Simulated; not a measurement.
# Zr4Br4Se2, r2SCAN: a self-consistent calculation at fixed positions

Program: an electronic-structure code (development build), plane waves with its own PAW datasets. The cell is a known structure type with other elements put in, at an estimated volume. It was generated, and needn't be a real material.

## Input

Lengths are in Å, energies in eV and positions fractional. Keys for the starting density, mixing and convergence are left out.

```yaml
crystal:
  lattice:
    - [4.340898, 0.0, 0.0]
    - [-2.170449, 3.759331, 0.0]
    - [0.0, 0.0, 15.408926]
  atoms:
    - { symbol: Zr, position: [0.3333, 0.6667, 0.8975] }
    - { symbol: Zr, position: [0.6666, 0.3333, 0.3975] }
    - { symbol: Zr, position: [0.3333, 0.6667, 0.6025] }
    - { symbol: Zr, position: [0.6667, 0.3334, 0.1025] }
    - { symbol: Br, position: [0.3333, 0.6667, 0.0809] }
    - { symbol: Br, position: [0.6666, 0.3333, 0.5809] }
    - { symbol: Br, position: [0.3333, 0.6667, 0.4191] }
    - { symbol: Br, position: [0.6667, 0.3334, 0.9191] }
    - { symbol: Se, position: [0.0, 0.0, 0.25] }
    - { symbol: Se, position: [0.0, 0.0, 0.75] }
kpoints:
  mp_grid: { grid: [5, 5, 2], shift: [0.0, 0.0, 0.0] }
magnetization:
  spin_polarized: false
scf:
  occupations: { method: fermi_dirac }
  lower_state_search: "off"
hamiltonian:
  pseudopotentials: { kind: paw }
  xc: r2scan
basis:
  ecutwfc: 500
```

## Result

- Free energy: -38910.7547 eV per cell, -3891.0755 eV per atom (its zero depends on the PAW datasets)
- Energy extrapolated to zero smearing: -38910.6364 eV per cell
- Valence electrons: 108
- k-points at the start of the run: 18
- Spin: not polarised

Electrons near each atom are the smooth valence density's integral over a sphere (radii in Å: Zr 1.40, Br 1.40, Se 1.40). The spheres may overlap, only waves up to 11 Å⁻¹ are summed, and the values aren't ionic charges.

| Atom | Electrons |
|---|---|
| Zr 1 | 10.09 |
| Zr 2 | 10.09 |
| Zr 3 | 10.09 |
| Zr 4 | 10.09 |
| Br 5 | 6.49 |
| Br 6 | 6.49 |
| Br 7 | 6.49 |
| Br 8 | 6.49 |
| Se 9 | 14.91 |
| Se 10 | 14.91 |

Long-wave Fourier components of the smooth valence density, as its integral over the cell times exp(-iG·r), in electrons:

| h k l | d, Å | Re | Im |
|---|---|---|---|
| 0 0 2 | 7.705 | -5.61 | 0.00 |
| 0 0 4 | 3.852 | -7.19 | 0.00 |
| 1 0 0 | 3.759 | 2.32 | 0.00 |
| 0 1 0 | 3.759 | 2.32 | 0.00 |
| 1 -1 0 | 3.759 | 2.31 | -0.01 |
| 0 1 1 | 3.652 | -8.39 | 0.00 |
| 0 1 -1 | 3.652 | 8.38 | 0.00 |
| 1 0 1 | 3.652 | 8.39 | 0.00 |
| 1 0 -1 | 3.652 | -8.38 | 0.00 |
| 1 -1 1 | 3.652 | -8.38 | 0.00 |
| 1 -1 -1 | 3.652 | 8.38 | 0.00 |
| 1 0 2 | 3.379 | -30.8 | 0.00 |
| 1 0 -2 | 3.379 | -30.8 | 0.00 |
| 0 1 2 | 3.379 | -30.8 | 0.00 |

This state isn't known to be the ground state.
